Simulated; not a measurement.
# C2H4, r2SCAN: a self-consistent calculation at fixed positions

Program: an electronic-structure code (development build), plane waves with its own PAW datasets. The system is an isolated atom, molecule or cluster in a periodic box.

## Input

Lengths are in Å, energies in eV and positions fractional. Keys for the starting density, mixing and convergence are left out.

```yaml
crystal:
  lattice:
    - [13.82564, 0.0, 0.0]
    - [0.0, 13.648958, 0.0]
    - [0.0, 0.0, 11.619967]
  atoms:
    - { symbol: C, position: [0.540427487, 0.525702627, 0.50149353] }
    - { symbol: C, position: [0.460361198, 0.474971144, 0.496533382] }
    - { symbol: H, position: [0.543334252, 0.601208675, 0.477607216] }
    - { symbol: H, position: [0.606304949, 0.492439736, 0.531574738] }
    - { symbol: H, position: [0.458719512, 0.398791325, 0.519436189] }
    - { symbol: H, position: [0.393695051, 0.512164344, 0.468425262] }
kpoints:
  mp_grid: { grid: [1, 1, 1], shift: [0.0, 0.0, 0.0] }
magnetization:
  spin_polarized: false
scf:
  occupations: { method: fermi_dirac }
  lower_state_search: "off"
hamiltonian:
  pseudopotentials: { kind: paw }
  xc: r2scan
basis:
  ecutwfc: 500
```

## Result

- Free energy: -566.9468 eV per cell, -94.4911 eV per atom (its zero depends on the PAW datasets)
- Energy extrapolated to zero smearing: -566.9468 eV per cell
- Valence electrons: 12
- k-points at the start of the run: 1
- Spin: not polarised

Electrons near each atom are the smooth valence density's integral over a sphere (radii in Å: C 1.06, H 0.66). The spheres may overlap, only waves up to 11 Å⁻¹ are summed, and the values aren't ionic charges.

| Atom | Electrons |
|---|---|
| C 1 | 4.66 |
| C 2 | 4.63 |
| H 3 | 0.90 |
| H 4 | 0.89 |
| H 5 | 0.89 |
| H 6 | 0.86 |

Long-wave Fourier components of the smooth valence density, as its integral over the cell times exp(-iG·r), in electrons:

| h k l | d, Å | Re | Im |
|---|---|---|---|
| 1 0 0 | 13.826 | -11.0 | 0.03 |
| 0 1 0 | 13.649 | -11.2 | 0.04 |
| 0 0 1 | 11.620 | -11.5 | -0.07 |
| 1 1 0 | 9.713 | 9.78 | -0.06 |
| 1 -1 0 | 9.713 | 10.8 | 0.01 |
| 1 0 1 | 8.895 | 10.4 | 0.03 |
| 1 0 -1 | 8.895 | 10.7 | -0.09 |
| 0 1 1 | 8.848 | 10.9 | 0.02 |
| 0 1 -1 | 8.848 | 10.7 | -0.10 |
| 1 1 1 | 7.452 | -9.30 | 0.00 |
| 1 1 -1 | 7.452 | -9.44 | 0.11 |
| 1 -1 1 | 7.452 | -10.1 | -0.07 |
| 1 -1 -1 | 7.452 | -10.7 | 0.05 |
| 2 0 0 | 6.913 | 8.41 | -0.05 |

This state isn't known to be the ground state.
